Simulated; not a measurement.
# Hg2Cr4O8, PBE: a self-consistent calculation at fixed positions

Program: an electronic-structure code (development build), plane waves with its own PAW datasets. The cell is strained, with displaced atoms. It was generated, and needn't be a real material.

## Input

Lengths are in Å, energies in eV and positions fractional. Keys for the starting density, mixing and convergence are left out.

```yaml
crystal:
  lattice:
    - [-0.064543, 4.297495, 4.569705]
    - [4.258847, 0.093543, 4.41162]
    - [4.157929, 4.038491, 0.194461]
  atoms:
    - { symbol: Hg, position: [0.381886, 0.342897, 0.381054] }
    - { symbol: Hg, position: [0.650208, 0.630314, 0.611775] }
    - { symbol: Cr, position: [0.023457, 0.973829, 0.979024] }
    - { symbol: Cr, position: [0.472039, 0.014974, 0.008306] }
    - { symbol: Cr, position: [0.009684, 0.989456, 0.503227] }
    - { symbol: Cr, position: [0.041183, 0.478062, 0.986201] }
    - { symbol: O, position: [0.227028, 0.221437, 0.261364] }
    - { symbol: O, position: [0.196884, 0.794487, 0.749327] }
    - { symbol: O, position: [0.241495, 0.26367, 0.783718] }
    - { symbol: O, position: [0.753409, 0.191853, 0.787051] }
    - { symbol: O, position: [0.82605, 0.197835, 0.24273] }
    - { symbol: O, position: [0.761171, 0.72936, 0.807729] }
    - { symbol: O, position: [0.205877, 0.8499, 0.234806] }
    - { symbol: O, position: [0.809038, 0.719715, 0.203355] }
kpoints:
  mp_grid: { grid: [4, 4, 4], shift: [0.5, 0.0, 0.5] }
magnetization:
  spin_polarized: false
scf:
  occupations: { method: fermi_dirac }
  lower_state_search: "off"
hamiltonian:
  pseudopotentials: { kind: paw }
  xc: pbe
basis:
  ecutwfc: 420
```

## Result

- Free energy: -45669.4168 eV per cell, -3262.1012 eV per atom (its zero depends on the PAW datasets)
- Energy extrapolated to zero smearing: -45669.1435 eV per cell
- Valence electrons: 144
- k-points at the start of the run: 32
- Spin: not polarised

Electrons near each atom are the smooth valence density's integral over a sphere (radii in Å: Hg 1.40, Cr 1.40, O 0.95). The spheres may overlap, only waves up to 11 Å⁻¹ are summed, and the values aren't ionic charges.

| Atom | Electrons |
|---|---|
| Hg 1 | 18.97 |
| Hg 2 | 18.98 |
| Cr 3 | 14.50 |
| Cr 4 | 14.11 |
| Cr 5 | 15.08 |
| Cr 6 | 14.62 |
| O 7 | 5.82 |
| O 8 | 5.85 |
| O 9 | 5.89 |
| O 10 | 5.71 |
| O 11 | 5.71 |
| O 12 | 5.70 |
| O 13 | 5.82 |
| O 14 | 5.76 |

Long-wave Fourier components of the smooth valence density, as its integral over the cell times exp(-iG·r), in electrons:

| h k l | d, Å | Re | Im |
|---|---|---|---|
| 1 0 0 | 5.091 | 10.6 | -5.60 |
| 1 1 1 | 4.981 | -5.50 | 2.49 |
| 0 1 0 | 4.844 | 10.1 | -2.33 |
| 0 0 1 | 4.688 | 4.89 | 1.21 |
| 1 1 0 | 4.382 | -5.63 | -0.60 |
| 0 1 1 | 4.238 | -2.94 | -2.45 |
| 1 0 1 | 4.108 | 0.20 | -2.98 |
| 2 1 1 | 3.130 | -26.6 | 8.77 |
| 1 2 1 | 3.063 | -27.0 | 1.66 |
| 1 0 -1 | 3.030 | 25.6 | -4.17 |
| 1 -1 0 | 3.011 | 28.4 | -11.5 |
| 1 1 2 | 2.892 | -26.3 | 0.31 |
| 0 1 -1 | 2.880 | 24.6 | 3.51 |
| 2 1 0 | 2.685 | 34.8 | 1.07 |

This state isn't known to be the ground state.
